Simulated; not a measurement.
# I2InCd, PBE: a self-consistent calculation at fixed positions

Program: an electronic-structure code (development build), plane waves with its own PAW datasets. The cell is a known structure type with other elements put in, at an estimated volume. It was generated, and needn't be a real material.

## Input

Lengths are in Å, energies in eV and positions fractional. Keys for the starting density, mixing and convergence are left out.

```yaml
crystal:
  lattice:
    - [3.687967, 0.0, 0.0]
    - [0.0, 3.687967, 0.0]
    - [0.0, 0.0, 9.207201]
  atoms:
    - { symbol: I, position: [0.5, 0.5, 0.23] }
    - { symbol: I, position: [0.5, 0.5, 0.77] }
    - { symbol: In, position: [0.0, 0.0, 0.0] }
    - { symbol: Cd, position: [0.0, 0.0, 0.5] }
kpoints:
  mp_grid: { grid: [5, 5, 2], shift: [0.0, 0.0, 0.5] }
magnetization:
  spin_polarized: false
scf:
  occupations: { method: fermi_dirac }
  lower_state_search: "off"
hamiltonian:
  pseudopotentials: { kind: paw }
  xc: pbe
basis:
  ecutwfc: 420
```

## Result

- Free energy: -28878.3003 eV per cell, -7219.5751 eV per atom (its zero depends on the PAW datasets)
- Energy extrapolated to zero smearing: -28878.2343 eV per cell
- Valence electrons: 67
- k-points at the start of the run: 6
- Spin: not polarised

Electrons near each atom are the smooth valence density's integral over a sphere (radii in Å: I 1.40, In 1.40, Cd 1.40). The spheres may overlap, only waves up to 11 Å⁻¹ are summed, and the values aren't ionic charges.

| Atom | Electrons |
|---|---|
| I 1 | 15.07 |
| I 2 | 15.07 |
| In 3 | 11.27 |
| Cd 4 | 18.53 |

Long-wave Fourier components of the smooth valence density, as its integral over the cell times exp(-iG·r), in electrons:

| h k l | d, Å | Re | Im |
|---|---|---|---|
| 0 0 1 | 9.207 | -2.94 | 0.00 |
| 0 0 2 | 4.604 | 0.59 | 0.00 |
| 0 1 0 | 3.688 | 0.27 | 0.00 |
| 1 0 0 | 3.688 | 0.27 | 0.00 |
| 0 1 1 | 3.424 | -9.04 | 0.00 |
| 0 1 -1 | 3.424 | -9.04 | 0.00 |
| 1 0 1 | 3.424 | -9.04 | 0.00 |
| 1 0 -1 | 3.424 | -9.04 | 0.00 |
| 0 0 3 | 3.069 | -13.6 | 0.00 |
| 0 1 2 | 2.878 | 39.2 | 0.00 |
| 0 1 -2 | 2.878 | 39.2 | 0.00 |
| 1 0 2 | 2.878 | 39.2 | 0.00 |
| 1 0 -2 | 2.878 | 39.2 | 0.00 |
| 1 1 0 | 2.608 | 36.4 | 0.00 |

This state isn't known to be the ground state.
